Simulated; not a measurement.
# Cs4B2P4, r2SCAN: a self-consistent calculation at fixed positions

Program: an electronic-structure code (development build), plane waves with its own PAW datasets. The cell is a known structure type with other elements put in, at an estimated volume. It was generated, and needn't be a real material.

## Input

Lengths are in Å, energies in eV and positions fractional. Keys for the starting density, mixing and convergence are left out.

```yaml
crystal:
  lattice:
    - [0.0, 0.0, 6.044551]
    - [6.890846, -3.639803, 3.022275]
    - [6.890846, 3.639803, -3.022275]
  atoms:
    - { symbol: Cs, position: [0.3364, 0.0147, 0.6875] }
    - { symbol: Cs, position: [0.6636, 0.9853, 0.3125] }
    - { symbol: Cs, position: [0.1636, 0.6875, 0.0147] }
    - { symbol: Cs, position: [0.8364, 0.3125, 0.9853] }
    - { symbol: B, position: [0.25, 0.5, 0.5] }
    - { symbol: B, position: [0.75, 0.5, 0.5] }
    - { symbol: P, position: [0.348, 0.7393, 0.4353] }
    - { symbol: P, position: [0.652, 0.2607, 0.5647] }
    - { symbol: P, position: [0.152, 0.4353, 0.7393] }
    - { symbol: P, position: [0.848, 0.5647, 0.2607] }
kpoints:
  mp_grid: { grid: [4, 3, 3], shift: [0.0, 0.0, 0.0] }
magnetization:
  spin_polarized: false
scf:
  occupations: { method: fermi_dirac }
  lower_state_search: "off"
hamiltonian:
  pseudopotentials: { kind: paw }
  xc: r2scan
basis:
  ecutwfc: 500
```

## Result

- Free energy: -26094.7502 eV per cell, -2609.4750 eV per atom (its zero depends on the PAW datasets)
- Energy extrapolated to zero smearing: -26094.6217 eV per cell
- Valence electrons: 62
- k-points at the start of the run: 14
- Spin: not polarised

Electrons near each atom are the smooth valence density's integral over a sphere (radii in Å: Cs 1.40, B 1.15, P 1.39). The spheres may overlap, only waves up to 11 Å⁻¹ are summed, and the values aren't ionic charges.

| Atom | Electrons |
|---|---|
| Cs 1 | 6.70 |
| Cs 2 | 6.70 |
| Cs 3 | 6.70 |
| Cs 4 | 6.70 |
| B 5 | 2.49 |
| B 6 | 2.49 |
| P 7 | 4.37 |
| P 8 | 4.37 |
| P 9 | 4.37 |
| P 10 | 4.37 |

Long-wave Fourier components of the smooth valence density, as its integral over the cell times exp(-iG·r), in electrons:

| h k l | d, Å | Re | Im |
|---|---|---|---|
| 0 1 1 | 6.891 | 4.61 | 0.00 |
| 0 0 1 | 6.437 | -4.84 | 0.00 |
| 0 1 0 | 6.437 | -4.84 | 0.00 |
| 0 1 2 | 3.885 | -11.7 | 0.00 |
| 0 2 1 | 3.885 | -11.7 | 0.00 |
| 1 0 -2 | 3.855 | 6.37 | 0.00 |
| 1 1 1 | 3.855 | 6.37 | 0.00 |
| 1 2 0 | 3.855 | -6.37 | 0.00 |
| 1 -1 -1 | 3.855 | -6.37 | 0.00 |
| 0 1 -1 | 3.640 | -7.89 | 0.00 |
| 0 2 2 | 3.445 | -15.0 | 0.00 |
| 0 0 2 | 3.218 | 3.24 | 0.00 |
| 0 2 0 | 3.218 | 3.24 | 0.00 |
| 1 1 -2 | 3.041 | 12.4 | 0.00 |

This state isn't known to be the ground state.
